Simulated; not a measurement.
# TlCs2O6Bi, PBE: a self-consistent calculation at fixed positions

Program: an electronic-structure code (development build), plane waves with its own PAW datasets. The cell is a known structure type with other elements put in, at an estimated volume. It was generated, and needn't be a real material.

## Input

Lengths are in Å, energies in eV and positions fractional. Keys for the starting density, mixing and convergence are left out.

```yaml
crystal:
  lattice:
    - [0.0, 4.624844, 4.624844]
    - [4.624844, 0.0, 4.624844]
    - [4.624844, 4.624844, 0.0]
  atoms:
    - { symbol: Tl, position: [0.5, 0.5, 0.5] }
    - { symbol: Cs, position: [0.25, 0.25, 0.25] }
    - { symbol: Cs, position: [0.75, 0.75, 0.75] }
    - { symbol: O, position: [0.77, 0.23, 0.23] }
    - { symbol: O, position: [0.23, 0.77, 0.23] }
    - { symbol: O, position: [0.23, 0.77, 0.77] }
    - { symbol: O, position: [0.77, 0.23, 0.77] }
    - { symbol: O, position: [0.23, 0.23, 0.77] }
    - { symbol: O, position: [0.77, 0.77, 0.23] }
    - { symbol: Bi, position: [0.0, 0.0, 0.0] }
kpoints:
  mp_grid: { grid: [4, 4, 4], shift: [0.0, 0.0, 0.0] }
magnetization:
  spin_polarized: false
scf:
  occupations: { method: fermi_dirac }
  lower_state_search: "off"
hamiltonian:
  pseudopotentials: { kind: paw }
  xc: pbe
total_charge: -2
basis:
  ecutwfc: 420
```

## Result

- Free energy: -38567.2834 eV per cell, -3856.7283 eV per atom (its zero depends on the PAW datasets)
- Energy extrapolated to zero smearing: -38567.2091 eV per cell
- Valence electrons: 84
- k-points at the start of the run: 8
- Spin: not polarised

Electrons near each atom are the smooth valence density's integral over a sphere (radii in Å: Tl 1.40, Cs 1.40, O 0.95, Bi 1.40). The spheres may overlap, only waves up to 11 Å⁻¹ are summed, and the values aren't ionic charges.

| Atom | Electrons |
|---|---|
| Tl 1 | 11.10 |
| Cs 2 | 6.77 |
| Cs 3 | 6.77 |
| O 4 | 5.57 |
| O 5 | 5.57 |
| O 6 | 5.57 |
| O 7 | 5.57 |
| O 8 | 5.57 |
| O 9 | 5.57 |
| Bi 10 | 13.12 |

Long-wave Fourier components of the smooth valence density, as its integral over the cell times exp(-iG·r), in electrons:

| h k l | d, Å | Re | Im |
|---|---|---|---|
| 0 0 1 | 5.340 | 5.66 | 0.00 |
| 0 1 0 | 5.340 | 5.66 | 0.00 |
| 1 0 0 | 5.340 | 5.66 | 0.00 |
| 1 1 1 | 5.340 | 5.66 | 0.00 |
| 0 1 1 | 4.625 | 20.7 | 0.00 |
| 1 0 1 | 4.625 | 20.7 | 0.00 |
| 1 1 0 | 4.625 | 20.7 | 0.00 |
| 0 1 -1 | 3.270 | 13.9 | 0.00 |
| 1 0 -1 | 3.270 | 13.9 | 0.00 |
| 1 1 2 | 3.270 | 13.9 | 0.00 |
| 1 2 1 | 3.270 | 13.9 | 0.00 |
| 1 -1 0 | 3.270 | 13.9 | 0.00 |
| 2 1 1 | 3.270 | 13.9 | 0.00 |
| 0 1 2 | 2.789 | -0.21 | 0.00 |

This state isn't known to be the ground state.
